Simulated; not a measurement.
# LaSi2Ni2, PBE: a self-consistent calculation at fixed positions

Program: an electronic-structure code (development build), plane waves with its own PAW datasets. The cell is a slab in vacuum. It was generated, and needn't be a real material.

## Input

Lengths are in Å, energies in eV and positions fractional. Keys for the starting density, mixing and convergence are left out.

```yaml
crystal:
  lattice:
    - [7.986526, 0.0, 0.0]
    - [0.922277, -3.918327, 0.0]
    - [0.0, 0.0, 18.28786219]
  atoms:
    - { symbol: La, position: [0.798223, 0.090855, 0.50045512] }
    - { symbol: Si, position: [0.093367, 0.451711, 0.4816636] }
    - { symbol: Si, position: [0.498153, 0.743191, 0.52072707] }
    - { symbol: Ni, position: [0.195709, 0.888944, 0.53521085] }
    - { symbol: Ni, position: [0.394887, 0.301499, 0.46478915] }
kpoints:
  mp_grid: { grid: [3, 5, 1], shift: [0.5, 0.5, 0.0] }
magnetization:
  spin_polarized: false
scf:
  occupations: { method: fermi_dirac }
  lower_state_search: "off"
hamiltonian:
  pseudopotentials: { kind: paw }
  xc: pbe
efield:
  axis: 3
  dipole_correction: true
basis:
  ecutwfc: 420
```

## Result

- Free energy: -19199.0699 eV per cell, -3839.8140 eV per atom (its zero depends on the PAW datasets)
- Energy extrapolated to zero smearing: -19198.9834 eV per cell
- Valence electrons: 55
- k-points at the start of the run: 8
- Spin: not polarised

Electrons near each atom are the smooth valence density's integral over a sphere (radii in Å: La 1.40, Si 1.40, Ni 1.38). The spheres may overlap, only waves up to 11 Å⁻¹ are summed, and the values aren't ionic charges.

| Atom | Electrons |
|---|---|
| La 1 | 8.18 |
| Si 2 | 3.25 |
| Si 3 | 3.22 |
| Ni 4 | 17.48 |
| Ni 5 | 17.45 |

Long-wave Fourier components of the smooth valence density, as its integral over the cell times exp(-iG·r), in electrons:

| h k l | d, Å | Re | Im |
|---|---|---|---|
| 0 0 1 | 18.288 | -53.1 | 0.09 |
| 0 0 2 | 9.144 | 47.9 | -0.16 |
| 1 0 0 | 7.774 | -5.70 | -20.1 |
| 1 0 1 | 7.154 | 6.49 | 22.8 |
| 1 0 -1 | 7.154 | 4.48 | 15.8 |
| 0 0 3 | 6.096 | -40.2 | 0.20 |
| 1 0 2 | 5.923 | -6.80 | -23.9 |
| 1 0 -2 | 5.923 | -2.93 | -10.5 |
| 1 0 3 | 4.797 | 6.66 | 23.5 |
| 1 0 -3 | 4.797 | 1.20 | 4.57 |
| 0 0 4 | 4.572 | 31.1 | -0.20 |
| 1 0 4 | 3.941 | -6.13 | -21.7 |
| 1 0 -4 | 3.941 | 0.54 | 1.42 |
| 0 1 0 | 3.918 | 9.51 | -6.25 |

This state isn't known to be the ground state.
